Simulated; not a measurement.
# Sr2Cd4Sb4, PBE: a self-consistent calculation at fixed positions

Program: an electronic-structure code (development build), plane waves with its own PAW datasets. The cell is strained, with displaced atoms. It was generated, and needn't be a real material.

## Input

Lengths are in Å, energies in eV and positions fractional. Keys for the starting density, mixing and convergence are left out.

```yaml
crystal:
  lattice:
    - [7.02565, 4.157483, 0.150398]
    - [-2.322394, 4.123727, 0.090027]
    - [2.401769, 4.342229, 7.940583]
  atoms:
    - { symbol: Sr, position: [0.002996, 0.918664, 0.007009] }
    - { symbol: Sr, position: [0.50547, 0.483847, 0.001508] }
    - { symbol: Cd, position: [0.324866, 0.652597, 0.649679] }
    - { symbol: Cd, position: [0.907366, 0.185512, 0.574795] }
    - { symbol: Cd, position: [0.176902, 0.768009, 0.352968] }
    - { symbol: Cd, position: [0.63398, 0.373776, 0.388678] }
    - { symbol: Sb, position: [0.056157, 0.381488, 0.23366] }
    - { symbol: Sb, position: [0.551848, 0.913751, 0.205051] }
    - { symbol: Sb, position: [0.495037, 0.100724, 0.734494] }
    - { symbol: Sb, position: [0.958044, 0.639565, 0.765053] }
kpoints:
  mp_grid: { grid: [3, 4, 3], shift: [0.5, 0.5, 0.0] }
magnetization:
  spin_polarized: false
scf:
  occupations: { method: fermi_dirac }
  lower_state_search: "off"
hamiltonian:
  pseudopotentials: { kind: paw }
  xc: pbe
basis:
  ecutwfc: 420
```

## Result

- Free energy: -66047.8925 eV per cell, -6604.7892 eV per atom (its zero depends on the PAW datasets)
- Energy extrapolated to zero smearing: -66047.8911 eV per cell
- Valence electrons: 160
- k-points at the start of the run: 18
- Spin: not polarised

Electrons near each atom are the smooth valence density's integral over a sphere (radii in Å: Sr 1.40, Cd 1.40, Sb 1.40). The spheres may overlap, only waves up to 11 Å⁻¹ are summed, and the values aren't ionic charges.

| Atom | Electrons |
|---|---|
| Sr 1 | 8.07 |
| Sr 2 | 8.09 |
| Cd 3 | 18.71 |
| Cd 4 | 18.75 |
| Cd 5 | 18.74 |
| Cd 6 | 18.69 |
| Sb 7 | 13.28 |
| Sb 8 | 13.25 |
| Sb 9 | 13.18 |
| Sb 10 | 13.23 |

Long-wave Fourier components of the smooth valence density, as its integral over the cell times exp(-iG·r), in electrons:

| h k l | d, Å | Re | Im |
|---|---|---|---|
| 0 0 1 | 7.812 | -30.8 | -3.33 |
| 1 0 1 | 7.341 | -3.31 | 1.91 |
| 1 0 0 | 7.126 | 2.31 | -6.15 |
| 0 1 1 | 4.574 | 4.43 | 11.7 |
| 0 1 0 | 4.480 | -10.1 | 5.75 |
| 1 0 2 | 4.464 | 1.41 | 14.0 |
| 1 0 -1 | 4.319 | -4.43 | 0.53 |
| 1 1 1 | 4.128 | -47.6 | 4.91 |
| 2 0 1 | 4.079 | -34.4 | 3.77 |
| 1 -1 0 | 4.056 | -38.5 | 2.61 |
| 0 0 2 | 3.906 | -26.1 | -5.80 |
| 1 1 2 | 3.729 | 36.6 | 1.17 |
| 2 0 2 | 3.671 | 29.6 | -3.10 |
| 1 -1 -1 | 3.620 | 24.6 | -7.65 |

This state isn't known to be the ground state.
